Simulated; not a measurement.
# LaS, PBE: a self-consistent calculation at fixed positions

Program: an electronic-structure code (development build), plane waves with its own PAW datasets. The cell is a known structure type with other elements put in, at an estimated volume. It was generated, and needn't be a real material.

## Input

Lengths are in Å, energies in eV and positions fractional. Keys for the starting density, mixing and convergence are left out.

```yaml
crystal:
  lattice:
    - [0.0, 2.94193, 2.94193]
    - [2.94193, 0.0, 2.94193]
    - [2.94193, 2.94193, 0.0]
  atoms:
    - { symbol: La, position: [0.0, 0.0, 0.0] }
    - { symbol: S, position: [0.5, 0.5, 0.5] }
kpoints:
  mp_grid: { grid: [5, 5, 5], shift: [0.0, 0.0, 0.0] }
magnetization:
  spin_polarized: false
scf:
  occupations: { method: fermi_dirac }
  lower_state_search: "off"
hamiltonian:
  pseudopotentials: { kind: paw }
  xc: pbe
basis:
  ecutwfc: 420
```

## Result

- Free energy: -7156.5346 eV per cell, -3578.2673 eV per atom (its zero depends on the PAW datasets)
- Energy extrapolated to zero smearing: -7156.5161 eV per cell
- Valence electrons: 17
- k-points at the start of the run: 10
- Spin: not polarised

Electrons near each atom are the smooth valence density's integral over a sphere (radii in Å: La 1.40, S 1.32). The spheres may overlap, only waves up to 11 Å⁻¹ are summed, and the values aren't ionic charges.

| Atom | Electrons |
|---|---|
| La 1 | 8.24 |
| S 2 | 5.43 |

Long-wave Fourier components of the smooth valence density, as its integral over the cell times exp(-iG·r), in electrons:

| h k l | d, Å | Re | Im |
|---|---|---|---|
| 0 0 1 | 3.397 | 1.63 | 0.00 |
| 0 1 0 | 3.397 | 1.63 | 0.00 |
| 1 0 0 | 3.397 | 1.63 | 0.00 |
| 1 1 1 | 3.397 | 1.63 | 0.00 |
| 0 1 1 | 2.942 | 6.44 | 0.00 |
| 1 0 1 | 2.942 | 6.44 | 0.00 |
| 1 1 0 | 2.942 | 6.44 | 0.00 |
| 0 1 -1 | 2.080 | 2.60 | 0.00 |
| 1 0 -1 | 2.080 | 2.60 | 0.00 |
| 1 1 2 | 2.080 | 2.60 | 0.00 |
| 1 -1 0 | 2.080 | 2.60 | 0.00 |
| 1 2 1 | 2.080 | 2.60 | 0.00 |
| 2 1 1 | 2.080 | 2.60 | 0.00 |
| 1 1 -1 | 1.774 | 0.47 | 0.00 |

This state isn't known to be the ground state.
